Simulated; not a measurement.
# Sb3Ti2Ni, r2SCAN: a self-consistent calculation at fixed positions

Program: an electronic-structure code (development build), plane waves with its own PAW datasets. The cell is a known structure type with other elements put in, then strained and with its atoms displaced. It was generated, and needn't be a real material.

## Input

Lengths are in Å, energies in eV and positions fractional. Keys for the starting density, mixing and convergence are left out.

```yaml
crystal:
  lattice:
    - [3.772923, 0.021509, -0.007939]
    - [0.021509, 3.76894, 0.016759]
    - [-0.01749, 0.036922, 8.398083]
  atoms:
    - { symbol: Sb, position: [0.937014, 0.537937, 0.388669] }
    - { symbol: Sb, position: [0.475111, 0.072196, 0.642213] }
    - { symbol: Ti, position: [0.023432, 0.493298, 0.743679] }
    - { symbol: Ti, position: [0.459463, 0.984883, 0.275478] }
    - { symbol: Sb, position: [0.486133, 0.454986, 0.010113] }
    - { symbol: Ni, position: [0.004515, 0.963775, 0.005424] }
kpoints:
  mp_grid: { grid: [5, 5, 2], shift: [0.5, 0.5, 0.5] }
magnetization:
  spin_polarized: false
scf:
  occupations: { method: fermi_dirac }
  lower_state_search: "off"
hamiltonian:
  pseudopotentials: { kind: paw }
  xc: r2scan
basis:
  ecutwfc: 500
```

## Result

- Free energy: -30352.7023 eV per cell, -5058.7837 eV per atom (its zero depends on the PAW datasets)
- Energy extrapolated to zero smearing: -30352.6136 eV per cell
- Valence electrons: 87
- k-points at the start of the run: 25
- Spin: not polarised

Electrons near each atom are the smooth valence density's integral over a sphere (radii in Å: Sb 1.40, Ti 1.40, Ni 1.38). The spheres may overlap, only waves up to 11 Å⁻¹ are summed, and the values aren't ionic charges.

| Atom | Electrons |
|---|---|
| Sb 1 | 13.26 |
| Sb 2 | 13.31 |
| Ti 3 | 10.90 |
| Ti 4 | 10.80 |
| Sb 5 | 13.30 |
| Ni 6 | 17.60 |

Long-wave Fourier components of the smooth valence density, as its integral over the cell times exp(-iG·r), in electrons:

| h k l | d, Å | Re | Im |
|---|---|---|---|
| 0 0 1 | 8.398 | 9.62 | 0.54 |
| 0 0 2 | 4.199 | 8.41 | -0.25 |
| 1 0 0 | 3.773 | 4.04 | -2.36 |
| 0 1 0 | 3.769 | 3.69 | -1.23 |
| 0 1 1 | 3.450 | 11.4 | -1.33 |
| 1 0 -1 | 3.447 | 1.90 | -5.12 |
| 1 0 1 | 3.436 | 7.53 | -0.63 |
| 0 1 -1 | 3.427 | -0.45 | 3.98 |
| 0 1 2 | 2.817 | -3.79 | -11.1 |
| 1 0 -2 | 2.812 | 11.7 | -10.9 |
| 1 0 2 | 2.800 | 3.38 | 15.6 |
| 0 0 3 | 2.799 | 37.1 | -7.18 |
| 0 1 -2 | 2.792 | 8.16 | 14.0 |
| 1 1 0 | 2.682 | -8.21 | 4.97 |

This state isn't known to be the ground state.
